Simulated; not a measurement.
# As2C6N6, a composed functional: a self-consistent calculation at fixed positions

Program: an electronic-structure code (development build), plane waves with its own PAW datasets. The cell is strained, with displaced atoms. It was generated, and needn't be a real material.

## Input

Lengths are in Å, energies in eV and positions fractional. Keys for the starting density, mixing and convergence are left out.

```yaml
crystal:
  lattice:
    - [4.623145, 3.468725, 0.025825]
    - [4.652621, -3.507984, -0.016032]
    - [1.739415, -0.060482, -8.738034]
  atoms:
    - { symbol: As, position: [0.273745, 0.291866, 0.746869] }
    - { symbol: As, position: [0.715009, 0.712961, 0.264732] }
    - { symbol: C, position: [0.443288, 0.013688, 0.635073] }
    - { symbol: C, position: [0.980672, 0.561761, 0.363639] }
    - { symbol: "N", position: [0.372621, 0.982074, 0.056947] }
    - { symbol: "N", position: [0.013532, 0.624989, 0.944278] }
    - { symbol: C, position: [0.989597, 0.226137, 0.750075] }
    - { symbol: C, position: [0.763721, 0.005692, 0.252621] }
    - { symbol: "N", position: [0.798583, 0.219848, 0.75298] }
    - { symbol: "N", position: [0.782883, 0.20392, 0.246873] }
    - { symbol: "N", position: [0.496439, 0.85803, 0.556555] }
    - { symbol: "N", position: [0.146159, 0.48895, 0.44456] }
    - { symbol: C, position: [0.351401, 0.082261, 0.920022] }
    - { symbol: C, position: [0.936726, 0.646185, 0.071671] }
kpoints:
  mp_grid: { grid: [3, 3, 2], shift: [0.0, 0.5, 0.0] }
magnetization:
  spin_polarized: false
scf:
  occupations: { method: fermi_dirac }
  lower_state_search: "off"
hamiltonian:
  pseudopotentials: { kind: paw }
  xc: { exchange: rpw86, correlation: pbe }
basis:
  ecutwfc: 420
```

## Result

- Free energy: -13625.6920 eV per cell, -973.2637 eV per atom (its zero depends on the PAW datasets)
- Energy extrapolated to zero smearing: -13625.6920 eV per cell
- Valence electrons: 84
- k-points at the start of the run: 10
- Spin: not polarised

Electrons near each atom are the smooth valence density's integral over a sphere (radii in Å: As 1.40, C 1.06, N 1.02). The spheres may overlap, only waves up to 11 Å⁻¹ are summed, and the values aren't ionic charges.

| Atom | Electrons |
|---|---|
| As 1 | 14.72 |
| As 2 | 14.70 |
| C 3 | 4.56 |
| C 4 | 4.55 |
| N 5 | 4.96 |
| N 6 | 5.22 |
| C 7 | 5.03 |
| C 8 | 4.73 |
| N 9 | 5.36 |
| N 10 | 5.16 |
| N 11 | 5.19 |
| N 12 | 5.07 |
| C 13 | 4.37 |
| C 14 | 4.59 |

Long-wave Fourier components of the smooth valence density, as its integral over the cell times exp(-iG·r), in electrons:

| h k l | d, Å | Re | Im |
|---|---|---|---|
| 0 0 1 | 8.739 | 0.24 | 0.22 |
| 0 1 0 | 5.552 | 0.27 | -3.12 |
| 1 0 0 | 5.520 | 1.91 | 2.56 |
| 0 1 1 | 4.984 | 31.5 | 2.83 |
| 1 0 1 | 4.913 | 32.2 | -3.79 |
| 1 1 0 | 4.550 | -34.4 | -0.54 |
| 1 0 -1 | 4.455 | -23.2 | 1.08 |
| 0 1 -1 | 4.436 | -23.5 | -3.23 |
| 1 1 1 | 4.401 | -0.52 | 0.58 |
| 0 0 2 | 4.370 | -22.7 | 1.88 |
| 1 1 -1 | 3.748 | 1.67 | 0.77 |
| 0 1 2 | 3.670 | 0.26 | 4.86 |
| 1 0 2 | 3.622 | -1.20 | -5.34 |
| 1 1 2 | 3.510 | -3.94 | -1.27 |

This state isn't known to be the ground state.
